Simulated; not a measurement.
# GaTiCo2, a composed functional: a self-consistent calculation at fixed positions

Program: an electronic-structure code (development build), plane waves with its own PAW datasets. The cell is a known structure type with other elements put in, then strained and with its atoms displaced. It was generated, and needn't be a real material.

## Input

Lengths are in Å, energies in eV and positions fractional. Keys for the starting density, mixing and convergence are left out.

```yaml
crystal:
  lattice:
    - [-0.011833, 2.83548, 2.963428]
    - [2.882238, 0.025067, 2.926528]
    - [2.944856, 2.861199, -0.037552]
  atoms:
    - { symbol: Ga, position: [0.9768, 0.032526, 0.986968] }
    - { symbol: Ti, position: [0.551439, 0.41033, 0.568184] }
    - { symbol: Co, position: [0.225672, 0.22758, 0.267237] }
    - { symbol: Co, position: [0.812037, 0.755233, 0.707734] }
kpoints:
  mp_grid: { grid: [3, 3, 3], shift: [0, 0, 0] }
magnetization:
  spin_polarized: false
scf:
  occupations: { method: fermi_dirac }
hamiltonian:
  pseudopotentials: { kind: paw }
  xc: { exchange: pbesol, correlation: pbesol, exx: { coeff: 0.179 } }
basis:
  ecutwfc: 420
```

## Result

The hybrid ran on the mesh above. Its free energy and density were then corrected to a 5×5×5 mesh, by adding the change that a PBEsol run showed between the two meshes.

- Free energy: -16427.6011 eV per cell, -4106.9003 eV per atom (its zero depends on the PAW datasets)
- Valence electrons: 59
- k-points at the start of the run: 14
- Spin: not polarised

Electrons near each atom are the smooth valence density's integral over a sphere (radii in Å: Ga 1.40, Ti 1.40, Co 1.39). The spheres may overlap, only waves up to 11 Å⁻¹ are summed, and the values aren't ionic charges.

| Atom | Electrons |
|---|---|
| Ga 1 | 12.61 |
| Ti 2 | 11.45 |
| Co 3 | 17.10 |
| Co 4 | 17.17 |

Long-wave Fourier components of the smooth valence density, as the integral over the cell of the density times exp(-iG·r), in electrons:

| h k l | d, Å | Re | Im |
|---|---|---|---|
| 0 0 1 | 3.402 | -2.59 | 3.76 |
| 1 0 0 | 3.361 | 9.22 | 3.09 |
| 1 1 1 | 3.346 | -2.71 | 1.66 |
| 0 1 0 | 3.307 | 5.10 | -6.04 |
| 1 1 0 | 2.963 | -7.48 | 2.73 |
| 0 1 1 | 2.918 | -8.69 | -3.42 |
| 1 0 1 | 2.836 | -10.9 | -1.80 |
| 1 0 -1 | 2.106 | 29.8 | -2.51 |
| 1 2 1 | 2.053 | 30.3 | 1.80 |
| 1 1 2 | 2.052 | 30.5 | -0.30 |
| 2 1 1 | 2.049 | 28.7 | -3.03 |
| 0 1 -1 | 2.049 | 28.2 | 1.64 |
| 1 -1 0 | 2.016 | 28.2 | -4.51 |
| 1 1 -1 | 1.792 | 11.9 | -4.71 |

This state isn't known to be the ground state. Spin polarisation was switched off, and a magnetic state may lie much lower.
